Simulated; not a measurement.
# Cr2Mn2O8Li2, PBE +U: a self-consistent calculation at fixed positions

Program: an electronic-structure code (development build), plane waves with its own PAW datasets. The cell is a known structure type with other elements put in, at an estimated volume. It was generated, and needn't be a real material.

## Input

Lengths are in Å, energies in eV and positions fractional. Keys for the starting density, mixing and convergence are left out.

```yaml
crystal:
  lattice:
    - [2.78715029, 4.26483656, 0.0]
    - [2.78715029, -4.26483656, 0.0]
    - [0.0, 0.0, -6.17825033]
  atoms:
    - { symbol: Cr, position: [0.851, 0.149, 0.75] }
    - { symbol: Cr, position: [0.149, 0.851, 0.25] }
    - { symbol: Mn, position: [0.5, 0.5, 0.0] }
    - { symbol: Mn, position: [0.5, 0.5, 0.5] }
    - { symbol: O, position: [0.7335, 0.7717, 0.75] }
    - { symbol: O, position: [0.2665, 0.2283, 0.25] }
    - { symbol: O, position: [0.7717, 0.7335, 0.25] }
    - { symbol: O, position: [0.2283, 0.2665, 0.75] }
    - { symbol: O, position: [0.2584, 0.7416, 0.4686] }
    - { symbol: O, position: [0.7416, 0.2584, 0.9686] }
    - { symbol: O, position: [0.7416, 0.2584, 0.5314] }
    - { symbol: O, position: [0.2584, 0.7416, 0.0314] }
    - { symbol: Li, position: [0.1641, 0.8359, 0.75] }
    - { symbol: Li, position: [0.8359, 0.1641, 0.25] }
kpoints:
  mp_grid: { grid: [4, 4, 3], shift: [0.0, 0.0, 0.0] }
magnetization:
  spin_polarized: true
scf:
  occupations: { method: tetrahedron }
hamiltonian:
  pseudopotentials: { kind: paw }
  xc: pbe
  hubbard:
    projectors: all-electron-ortho-atomic
    sites:
      - { species: Cr, l: d, u_eff: 4.96 }
      - { species: Mn, l: d, u_eff: 4.28 }
basis:
  ecutwfc: 420
```

## Result

- Free energy: -19494.8306 eV per cell, -1392.4879 eV per atom (its zero depends on the PAW datasets)
- Valence electrons: 112
- k-points at the start of the run: 14
- Spin: collinear
- Total spin moment of the cell: about 12.0 μB

Electrons near each atom are the smooth valence density's integral over a sphere (radii in Å: Cr 1.40, Mn 1.40, O 0.95, Li 1.40). The spheres may overlap, only waves up to 11 Å⁻¹ are summed, and the values aren't ionic charges. The spin moments are the program's own, from other spheres that don't overlap.

| Atom | Electrons | Spin moment, μB |
|---|---|---|
| Cr 1 | 16.10 | 1.26 |
| Cr 2 | 16.10 | 1.26 |
| Mn 3 | 14.44 | 3.98 |
| Mn 4 | 14.44 | 3.98 |
| O 5 | 5.76 | -0.05 |
| O 6 | 5.76 | -0.05 |
| O 7 | 5.76 | -0.05 |
| O 8 | 5.76 | -0.05 |
| O 9 | 5.80 | -0.10 |
| O 10 | 5.80 | -0.10 |
| O 11 | 5.80 | -0.10 |
| O 12 | 5.80 | -0.10 |
| Li 13 | 3.53 | 0.00 |
| Li 14 | 3.53 | 0.00 |

Long-wave Fourier components of the smooth valence density, as its integral over the cell times exp(-iG·r), in electrons:

| h k l | d, Å | Re | Im |
|---|---|---|---|
| 0 1 0 | 4.666 | -9.82 | 0.00 |
| 1 0 0 | 4.666 | -9.82 | 0.00 |
| 1 -1 0 | 4.265 | 15.1 | 0.00 |
| 0 1 1 | 3.724 | 17.1 | 0.00 |
| 0 1 -1 | 3.724 | -17.1 | 0.00 |
| 1 0 1 | 3.724 | -17.1 | 0.00 |
| 1 0 -1 | 3.724 | 17.1 | 0.00 |
| 1 -1 1 | 3.510 | -19.8 | 0.00 |
| 1 -1 -1 | 3.510 | 19.8 | 0.00 |
| 0 0 2 | 3.089 | -3.09 | 0.00 |
| 1 1 0 | 2.787 | 40.7 | 0.00 |
| 0 1 2 | 2.576 | -31.4 | 0.00 |
| 0 1 -2 | 2.576 | -31.4 | 0.00 |
| 1 0 2 | 2.576 | -31.4 | 0.00 |

This state isn't known to be the ground state.
